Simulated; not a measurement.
# YIr2Si2, a composed functional: a self-consistent calculation at fixed positions

Program: an electronic-structure code (development build), plane waves with its own PAW datasets. The cell is strained, with displaced atoms. It was generated, and needn't be a real material.

## Input

Lengths are in Å, energies in eV and positions fractional. Keys for the starting density, mixing and convergence are left out.

```yaml
crystal:
  lattice:
    - [0.028383, 3.854886, -0.007895]
    - [4.052424, 0.028383, 0.131432]
    - [1.879684, 1.951289, -4.78852]
  atoms:
    - { symbol: "Y", position: [0.991285, 0.043412, 0.976534] }
    - { symbol: Ir, position: [0.781308, 0.24841, 0.498265], spin: 1.0 }
    - { symbol: Ir, position: [0.251659, 0.783184, 0.458887], spin: 1.0 }
    - { symbol: Si, position: [0.414348, 0.425206, 0.247313] }
    - { symbol: Si, position: [0.603135, 0.644222, 0.747663] }
kpoints:
  mp_grid: { grid: [3, 3, 2], shift: [0, 0, 0] }
magnetization:
  spin_polarized: true
scf:
  occupations: { method: fermi_dirac }
hamiltonian:
  pseudopotentials: { kind: paw }
  xc:
    exchange: hjs_pbesol
    correlation: pbesol
    exx: { coeff: 0.184, omega: 0.216 }
basis:
  ecutwfc: 420
```

## Result

The hybrid ran on the mesh above. Its free energy and density were then corrected to a 5×5×4 mesh, by adding the change that a PBEsol run showed between the two meshes.

- Free energy: -28714.7406 eV per cell, -5742.9481 eV per atom (its zero depends on the PAW datasets)
- Valence electrons: 53
- k-points at the start of the run: 10
- Spin: collinear, with every site's spin moment under 0.01 μB

Electrons near each atom are the smooth valence density's integral over a sphere (radii in Å: Y 1.40, Ir 1.40, Si 1.40). The spheres may overlap, only waves up to 11 Å⁻¹ are summed, and the values aren't ionic charges.

| Atom | Electrons |
|---|---|
| Y 1 | 9.00 |
| Ir 2 | 16.60 |
| Ir 3 | 16.64 |
| Si 4 | 4.75 |
| Si 5 | 4.21 |

Long-wave Fourier components of the smooth valence density, as its integral over the cell times exp(-iG·r), in electrons:

| h k l | d, Å | Re | Im |
|---|---|---|---|
| 0 0 1 | 4.843 | -19.1 | -2.51 |
| 0 1 0 | 3.823 | 6.31 | -1.45 |
| 0 1 1 | 3.649 | 4.65 | -0.36 |
| 1 0 1 | 3.587 | -0.67 | 1.22 |
| 1 0 0 | 3.575 | 5.71 | 0.28 |
| 1 1 1 | 2.811 | -12.1 | 0.44 |
| 1 -1 0 | 2.771 | -11.9 | 1.92 |
| 0 1 -1 | 2.608 | 1.01 | -1.11 |
| 1 0 2 | 2.481 | 9.97 | 2.25 |
| 1 1 0 | 2.477 | 19.9 | -4.15 |
| 1 0 -1 | 2.469 | 5.11 | -0.53 |
| 1 -1 1 | 2.457 | 18.3 | 3.70 |
| 0 1 2 | 2.446 | 2.55 | -0.46 |
| 0 0 2 | 2.421 | 17.0 | 5.08 |

This state isn't known to be the ground state.
